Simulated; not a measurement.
# Eu8, PBE: a self-consistent calculation at fixed positions

Program: an electronic-structure code (development build), plane waves with its own PAW datasets. The cell is strained, with displaced atoms. It was generated, and needn't be a real material.

## Input

Lengths are in Å, energies in eV and positions fractional. Keys for the starting density, mixing and convergence are left out.

```yaml
crystal:
  lattice:
    - [-4.723028, 4.490259, 4.509151]
    - [4.778795, -4.572765, 4.647424]
    - [4.542176, 4.391913, -4.591656]
  atoms:
    - { symbol: Eu, position: [0.991689, 0.019678, 0.01283] }
    - { symbol: Eu, position: [0.997589, 0.004012, 0.50752] }
    - { symbol: Eu, position: [0.973392, 0.488031, 0.964601] }
    - { symbol: Eu, position: [0.008239, 0.500439, 0.515925] }
    - { symbol: Eu, position: [0.492227, 0.993928, 0.994134] }
    - { symbol: Eu, position: [0.522052, 0.010997, 0.500686] }
    - { symbol: Eu, position: [0.487337, 0.477538, 0.005392] }
    - { symbol: Eu, position: [0.479731, 0.498903, 0.457521] }
kpoints:
  mp_grid: { grid: [3, 3, 3], shift: [0.0, 0.0, 0.0] }
magnetization:
  spin_polarized: false
scf:
  occupations: { method: fermi_dirac }
  lower_state_search: "off"
hamiltonian:
  pseudopotentials: { kind: paw }
  xc: pbe
basis:
  ecutwfc: 420
```

## Result

- Free energy: -70076.0030 eV per cell, -8759.5004 eV per atom (its zero depends on the PAW datasets)
- Energy extrapolated to zero smearing: -70072.3547 eV per cell
- Valence electrons: 136
- k-points at the start of the run: 14
- Spin: not polarised

Electrons near each atom are the smooth valence density's integral over a sphere (radii in Å: Eu 1.40). The spheres may overlap, only waves up to 11 Å⁻¹ are summed, and the values aren't ionic charges.

| Atom | Electrons |
|---|---|
| Eu 1 | 14.66 |
| Eu 2 | 14.66 |
| Eu 3 | 14.66 |
| Eu 4 | 14.66 |
| Eu 5 | 14.66 |
| Eu 6 | 14.66 |
| Eu 7 | 14.67 |
| Eu 8 | 14.67 |

Long-wave Fourier components of the smooth valence density, as its integral over the cell times exp(-iG·r), in electrons:

| h k l | d, Å | Re | Im |
|---|---|---|---|
| 0 1 0 | 6.567 | 0.02 | -5.93 |
| 1 -1 0 | 6.557 | -0.26 | 4.30 |
| 1 0 -1 | 6.492 | -0.28 | -6.39 |
| 0 1 -1 | 6.431 | -0.16 | -2.75 |
| 1 0 0 | 6.316 | 0.07 | 0.95 |
| 0 0 1 | 6.302 | 0.18 | 0.45 |
| 1 -1 -1 | 4.657 | -0.17 | 5.53 |
| 1 1 -1 | 4.577 | -0.56 | 1.66 |
| 1 -1 1 | 4.438 | 1.28 | -12.0 |
| 1 -2 0 | 3.840 | -0.25 | 5.15 |
| 0 2 -1 | 3.792 | -0.25 | 4.64 |
| 2 -1 -1 | 3.785 | -0.22 | 3.62 |
| 1 -2 1 | 3.749 | -0.95 | 13.3 |
| 2 0 -1 | 3.716 | -0.04 | 8.52 |

This state isn't known to be the ground state.
